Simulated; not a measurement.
# NiAgO2, a composed functional: a self-consistent calculation at fixed positions

Program: an electronic-structure code (development build), plane waves with its own PAW datasets. The cell is strained, with displaced atoms. It was generated, and needn't be a real material.

## Input

Lengths are in Å, energies in eV and positions fractional. Keys for the starting density, mixing and convergence are left out.

```yaml
crystal:
  lattice:
    - [2.998377, 0.06187, 0.006456]
    - [-1.445608, 2.695726, 0.03542]
    - [-0.022269, -1.724792, 6.143727]
  atoms:
    - { symbol: Ni, position: [0.519802, 0.063416, 0.497936] }
    - { symbol: Ag, position: [0.969052, 0.992965, 0.998349] }
    - { symbol: O, position: [0.047376, 0.15339, 0.323067] }
    - { symbol: O, position: [0.832896, 0.713722, 0.637863] }
kpoints:
  mp_grid: { grid: [7, 7, 3], shift: [0.5, 0.5, 0.0] }
magnetization:
  spin_polarized: false
scf:
  occupations: { method: fermi_dirac, width: 0.0908 }
  lower_state_search: "off"
hamiltonian:
  pseudopotentials: { kind: paw }
  xc: { exchange: slater, correlation: lyp }
basis:
  ecutwfc: 420
```

## Result

- Free energy: -14237.8972 eV per cell, -3559.4743 eV per atom (its zero depends on the PAW datasets)
- Energy extrapolated to zero smearing: -14237.8551 eV per cell
- Valence electrons: 49
- k-points at the start of the run: 74
- Spin: not polarised

Electrons near each atom are the smooth valence density's integral over a sphere (radii in Å: Ni 1.38, Ag 1.40, O 0.95). The spheres may overlap, only waves up to 11 Å⁻¹ are summed, and the values aren't ionic charges.

| Atom | Electrons |
|---|---|
| Ni 1 | 18.34 |
| Ag 2 | 18.04 |
| O 3 | 5.55 |
| O 4 | 5.56 |

Long-wave Fourier components of the smooth valence density, as its integral over the cell times exp(-iG·r), in electrons:

| h k l | d, Å | Re | Im |
|---|---|---|---|
| 0 0 1 | 6.168 | -5.66 | -0.80 |
| 0 0 2 | 3.084 | 23.0 | -0.22 |
| 0 1 -1 | 2.684 | 5.36 | 7.13 |
| 1 0 0 | 2.650 | 4.41 | 6.05 |
| 0 1 0 | 2.634 | 24.2 | -3.75 |
| 1 -1 0 | 2.561 | 4.83 | -1.95 |
| 1 0 -1 | 2.555 | 23.7 | 0.52 |
| 1 -1 1 | 2.480 | 23.1 | 5.21 |
| 1 0 1 | 2.331 | 15.5 | -2.50 |
| 0 1 -2 | 2.318 | 13.8 | -5.76 |
| 1 -1 -1 | 2.265 | 14.2 | 5.41 |
| 0 1 1 | 2.225 | -6.25 | 1.61 |
| 1 0 -2 | 2.148 | -7.48 | 2.49 |
| 1 -1 2 | 2.107 | -7.06 | -2.82 |

This state isn't known to be the ground state.
